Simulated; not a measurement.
# F6Rh2, PBE with spin-orbit coupling: a self-consistent calculation at fixed positions

Program: an electronic-structure code (development build), plane waves with its own PAW datasets. The cell is strained, with displaced atoms. It was generated, and needn't be a real material.

## Input

Lengths are in Å, energies in eV and positions fractional. Keys for the starting density, mixing and convergence are left out.

```yaml
crystal:
  lattice:
    - [2.265702, -1.645526, -4.084701]
    - [-0.033729, 2.807632, -4.09524]
    - [3.079629, 1.566563, 4.075618]
  atoms:
    - { symbol: F, position: [0.913297, 0.585623, 0.739081] }
    - { symbol: F, position: [0.272729, 0.918592, 0.762662] }
    - { symbol: F, position: [0.58353, 0.243658, 0.738581] }
    - { symbol: F, position: [0.079637, 0.427455, 0.236609] }
    - { symbol: F, position: [0.741615, 0.062148, 0.245933] }
    - { symbol: F, position: [0.429997, 0.754742, 0.253828] }
    - { symbol: Rh, position: [0.001354, 0.001989, 0.013501], spin: 1, spin_axis: [0.57637, 0.29319, 0.76278] }
    - { symbol: Rh, position: [0.495225, 0.502932, 0.49132], spin: 1, spin_axis: [0.57637, 0.29319, 0.76278] }
kpoints:
  mp_grid: { grid: [5, 5, 4], shift: [0.5, 0.5, 0.5] }
magnetization:
  noncollinear: true
  spin_orbit: true
scf:
  occupations: { method: fermi_dirac }
hamiltonian:
  pseudopotentials: { kind: paw_fr }
  xc: pbe
basis:
  ecutwfc: 420
```

## Result

- Free energy: -17654.9563 eV per cell, -2206.8695 eV per atom (its zero depends on the PAW datasets)
- Energy extrapolated to zero smearing: -17654.9507 eV per cell
- Valence electrons: 76
- k-points at the start of the run: 100
- Spin: spinor wavefunctions, with every site's spin moment under 0.01 μB

Electrons near each atom are the smooth valence density's integral over a sphere (radii in Å: F 0.96, Rh 1.40). The spheres may overlap, only waves up to 11 Å⁻¹ are summed, and the values aren't ionic charges.

| Atom | Electrons |
|---|---|
| F 1 | 6.69 |
| F 2 | 6.67 |
| F 3 | 6.67 |
| F 4 | 6.70 |
| F 5 | 6.67 |
| F 6 | 6.68 |
| Rh 7 | 16.26 |
| Rh 8 | 16.41 |

Long-wave Fourier components of the smooth valence density, as the integral over the cell of the density times exp(-iG·r), in electrons:

| h k l | d, Å | Re | Im |
|---|---|---|---|
| 0 0 1 | 4.501 | 0.13 | -1.83 |
| 0 1 0 | 4.115 | 0.68 | 1.18 |
| 1 0 0 | 4.115 | -1.42 | 0.26 |
| 1 1 -1 | 4.086 | -0.90 | 0.26 |
| 0 1 -1 | 3.657 | 23.3 | 0.06 |
| 1 0 -1 | 3.637 | 23.9 | 0.12 |
| 1 1 0 | 3.604 | 21.2 | -0.01 |
| 1 0 1 | 2.661 | 19.6 | -1.22 |
| 1 1 -2 | 2.658 | 19.0 | -1.10 |
| 0 1 1 | 2.653 | 20.1 | -0.59 |
| 1 -1 0 | 2.506 | 3.04 | 0.91 |
| 1 2 -1 | 2.482 | 2.94 | 0.10 |
| 2 1 -1 | 2.476 | 4.38 | 1.31 |
| 0 1 -2 | 2.299 | 0.77 | -0.09 |

This state isn't known to be the ground state.
